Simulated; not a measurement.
# Pd2YbSi2, a composed functional: a self-consistent calculation at fixed positions

Program: an electronic-structure code (development build), plane waves with its own PAW datasets. The cell matches entry 1539165 of the Crystallography Open Database, at 1.027 times its volume per atom.

## Input

Lengths are in Å, energies in eV and positions fractional. Keys for the starting density, mixing and convergence are left out.

```yaml
crystal:
  lattice:
    - [0.0, 4.126696, 0.0]
    - [4.126696, 0.0, 0.0]
    - [2.063348, 2.063348, -4.971206]
  atoms:
    - { symbol: Pd, position: [0.75, 0.25, 0.5] }
    - { symbol: Pd, position: [0.25, 0.75, 0.5] }
    - { symbol: Yb, position: [0.0, 0.0, 0.0] }
    - { symbol: Si, position: [0.375, 0.375, 0.25] }
    - { symbol: Si, position: [0.625, 0.625, 0.75] }
kpoints:
  mp_grid: { grid: [5, 5, 4], shift: [0.5, 0.5, 0.0] }
magnetization:
  spin_polarized: false
scf:
  occupations: { method: gaussian, width: 0.0118 }
  lower_state_search: "off"
hamiltonian:
  pseudopotentials: { kind: paw }
  xc: { exchange: slater, correlation: pbe }
basis:
  ecutwfc: 420
```

## Result

- Free energy: -28259.0115 eV per cell, -5651.8023 eV per atom (its zero depends on the PAW datasets)
- Energy extrapolated to zero smearing: -28259.0110 eV per cell
- Valence electrons: 68
- k-points at the start of the run: 33
- Spin: not polarised

Electrons near each atom are the smooth valence density's integral over a sphere (radii in Å: Pd 1.40, Yb 1.40, Si 1.40). The spheres may overlap, only waves up to 11 Å⁻¹ are summed, and the values aren't ionic charges.

| Atom | Electrons |
|---|---|
| Pd 1 | 17.60 |
| Pd 2 | 17.60 |
| Yb 3 | 21.99 |
| Si 4 | 3.69 |
| Si 5 | 3.69 |

Long-wave Fourier components of the smooth valence density, as its integral over the cell times exp(-iG·r), in electrons:

| h k l | d, Å | Re | Im |
|---|---|---|---|
| 0 0 1 | 4.971 | -9.92 | 0.00 |
| 0 1 0 | 3.811 | 16.0 | 0.00 |
| 0 1 1 | 3.811 | 16.0 | 0.00 |
| 1 0 0 | 3.811 | 16.0 | 0.00 |
| 1 0 1 | 3.811 | 16.0 | 0.00 |
| 1 1 1 | 2.918 | -4.68 | 0.00 |
| 1 -1 0 | 2.918 | -4.68 | 0.00 |
| 0 1 2 | 2.584 | 15.7 | 0.00 |
| 0 1 -1 | 2.584 | 15.7 | 0.00 |
| 1 0 2 | 2.584 | 15.7 | 0.00 |
| 1 0 -1 | 2.584 | 15.7 | 0.00 |
| 1 1 0 | 2.517 | 34.2 | 0.00 |
| 1 1 2 | 2.517 | 34.2 | 0.00 |
| 1 -1 1 | 2.517 | 34.2 | 0.00 |

This state isn't known to be the ground state.
